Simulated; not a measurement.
# Sr4Ag4As4, r2SCAN: a self-consistent calculation at fixed positions

Program: an electronic-structure code (development build), plane waves with its own PAW datasets. The cell is a slab in vacuum. It was generated, and needn't be a real material.

## Input

Lengths are in Å, energies in eV and positions fractional. Keys for the starting density, mixing and convergence are left out.

```yaml
crystal:
  lattice:
    - [4.549384, 0.0, 0.0]
    - [0.256874, -8.512065, 0.0]
    - [0.0, 0.0, 17.68558]
  atoms:
    - { symbol: Sr, position: [0.402866, 0.978027, 0.199675] }
    - { symbol: Sr, position: [0.975477, 0.007681, 0.403727] }
    - { symbol: Sr, position: [0.411759, 0.515339, 0.191259] }
    - { symbol: Sr, position: [0.969238, 0.500739, 0.428568] }
    - { symbol: Ag, position: [0.898341, 0.729976, 0.098689] }
    - { symbol: Ag, position: [0.444523, 0.82621, 0.335517] }
    - { symbol: Ag, position: [0.385425, 0.232822, 0.030241] }
    - { symbol: Ag, position: [0.905207, 0.28616, 0.251206] }
    - { symbol: As, position: [0.905611, 0.252653, 0.105003] }
    - { symbol: As, position: [0.501383, 0.257635, 0.341499] }
    - { symbol: As, position: [0.388626, 0.727146, 0.046307] }
    - { symbol: As, position: [0.897257, 0.76311, 0.261488] }
kpoints:
  mp_grid: { grid: [4, 2, 1], shift: [0.5, 0.5, 0.0] }
magnetization:
  spin_polarized: false
scf:
  occupations: { method: fermi_dirac, width: 0.0142 }
  lower_state_search: "off"
hamiltonian:
  pseudopotentials: { kind: paw }
  xc: r2scan
basis:
  ecutwfc: 500
```

## Result

- Free energy: -64097.2372 eV per cell, -5341.4364 eV per atom (its zero depends on the PAW datasets)
- Energy extrapolated to zero smearing: -64097.2369 eV per cell
- Valence electrons: 176
- k-points at the start of the run: 4
- Spin: not polarised

Electrons near each atom are the smooth valence density's integral over a sphere (radii in Å: Sr 1.40, Ag 1.40, As 1.40). The spheres may overlap, only waves up to 11 Å⁻¹ are summed, and the values aren't ionic charges.

| Atom | Electrons |
|---|---|
| Sr 1 | 8.05 |
| Sr 2 | 8.02 |
| Sr 3 | 8.01 |
| Sr 4 | 7.90 |
| Ag 5 | 18.15 |
| Ag 6 | 18.20 |
| Ag 7 | 17.94 |
| Ag 8 | 18.15 |
| As 9 | 13.97 |
| As 10 | 14.05 |
| As 11 | 13.99 |
| As 12 | 14.12 |

Long-wave Fourier components of the smooth valence density, as its integral over the cell times exp(-iG·r), in electrons:

| h k l | d, Å | Re | Im |
|---|---|---|---|
| 0 0 1 | 17.686 | 30.7 | -118 |
| 0 0 2 | 8.843 | -13.7 | -9.95 |
| 0 1 0 | 8.512 | 2.15 | 0.08 |
| 0 1 1 | 7.670 | -3.47 | -4.35 |
| 0 1 -1 | 7.670 | -8.11 | 2.12 |
| 0 1 2 | 6.133 | -1.28 | 8.65 |
| 0 1 -2 | 6.133 | -6.65 | -13.2 |
| 0 0 3 | 5.895 | 33.4 | -28.0 |
| 0 1 3 | 4.846 | 16.8 | -1.64 |
| 0 1 -3 | 4.846 | 6.53 | -3.02 |
| 1 0 0 | 4.547 | -1.05 | 3.96 |
| 0 0 4 | 4.421 | -0.52 | -40.1 |
| 1 0 1 | 4.404 | 8.31 | -11.3 |
| 1 0 -1 | 4.404 | -14.4 | -2.34 |

This state isn't known to be the ground state.
